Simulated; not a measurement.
# Hg4S2O8, a composed functional: a self-consistent calculation at fixed positions

Program: an electronic-structure code (development build), plane waves with its own PAW datasets. The cell is strained, with displaced atoms. It was generated, and needn't be a real material.

## Input

Lengths are in Å, energies in eV and positions fractional. Keys for the starting density, mixing and convergence are left out.

```yaml
crystal:
  lattice:
    - [6.198933, 0.002219, -0.035618]
    - [0.001566, 4.401672, -0.01381]
    - [-0.291605, -0.026141, 8.367823]
  atoms:
    - { symbol: Hg, position: [0.199704, 0.05899, 0.990217] }
    - { symbol: Hg, position: [0.819376, 0.056684, 0.5068] }
    - { symbol: Hg, position: [0.792274, 0.977812, 0.027835] }
    - { symbol: Hg, position: [0.196051, 0.959493, 0.482415] }
    - { symbol: S, position: [0.486438, 0.564349, 0.234674] }
    - { symbol: S, position: [0.501361, 0.446944, 0.741837] }
    - { symbol: O, position: [0.70669, 0.344963, 0.258457] }
    - { symbol: O, position: [0.312776, 0.381185, 0.266505] }
    - { symbol: O, position: [0.313099, 0.566204, 0.753894] }
    - { symbol: O, position: [0.699014, 0.653124, 0.735848] }
    - { symbol: O, position: [0.521258, 0.787906, 0.085649] }
    - { symbol: O, position: [0.496788, 0.788485, 0.398986] }
    - { symbol: O, position: [0.498508, 0.223868, 0.897377] }
    - { symbol: O, position: [0.514714, 0.227946, 0.617591] }
kpoints:
  mp_grid: { grid: [3, 4, 2], shift: [0.5, 0.0, 0.0] }
magnetization:
  spin_polarized: false
scf:
  occupations: { method: fermi_dirac, width: 0.0196 }
  lower_state_search: "off"
hamiltonian:
  pseudopotentials: { kind: paw }
  xc: { exchange: { b88: 0.73, pbe: 0.27 }, correlation: pbesol }
basis:
  ecutwfc: 420
```

## Result

- Free energy: -61799.6198 eV per cell, -4414.2586 eV per atom (its zero depends on the PAW datasets)
- Energy extrapolated to zero smearing: -61799.6198 eV per cell
- Valence electrons: 140
- k-points at the start of the run: 14
- Spin: not polarised

Electrons near each atom are the smooth valence density's integral over a sphere (radii in Å: Hg 1.40, S 1.32, O 0.95). The spheres may overlap, only waves up to 11 Å⁻¹ are summed, and the values aren't ionic charges.

| Atom | Electrons |
|---|---|
| Hg 1 | 18.58 |
| Hg 2 | 18.60 |
| Hg 3 | 18.72 |
| Hg 4 | 18.66 |
| S 5 | 8.52 |
| S 6 | 10.74 |
| O 7 | 5.65 |
| O 8 | 6.02 |
| O 9 | 6.24 |
| O 10 | 5.82 |
| O 11 | 5.83 |
| O 12 | 5.72 |
| O 13 | 5.81 |
| O 14 | 6.05 |

Long-wave Fourier components of the smooth valence density, as the integral over the cell of the density times exp(-iG·r), in electrons:

| h k l | d, Å | Re | Im |
|---|---|---|---|
| 0 0 1 | 8.366 | -0.57 | -2.25 |
| 1 0 0 | 6.194 | -15.7 | 0.86 |
| 1 0 -1 | 5.077 | -4.52 | 2.54 |
| 1 0 1 | 4.884 | -2.17 | -1.61 |
| 0 1 0 | 4.402 | 42.8 | -6.50 |
| 0 0 2 | 4.183 | 38.5 | -1.12 |
| 0 1 -1 | 3.905 | -0.65 | 2.67 |
| 0 1 1 | 3.885 | 2.40 | -5.72 |
| 1 1 0 | 3.589 | 24.5 | 1.01 |
| 1 -1 0 | 3.587 | 24.8 | 4.10 |
| 1 0 -2 | 3.534 | 12.5 | -0.53 |
| 1 0 2 | 3.403 | 37.1 | -0.68 |
| 1 1 -1 | 3.333 | -9.16 | 3.64 |
| 1 -1 -1 | 3.319 | 2.93 | -0.64 |

This state isn't known to be the ground state.
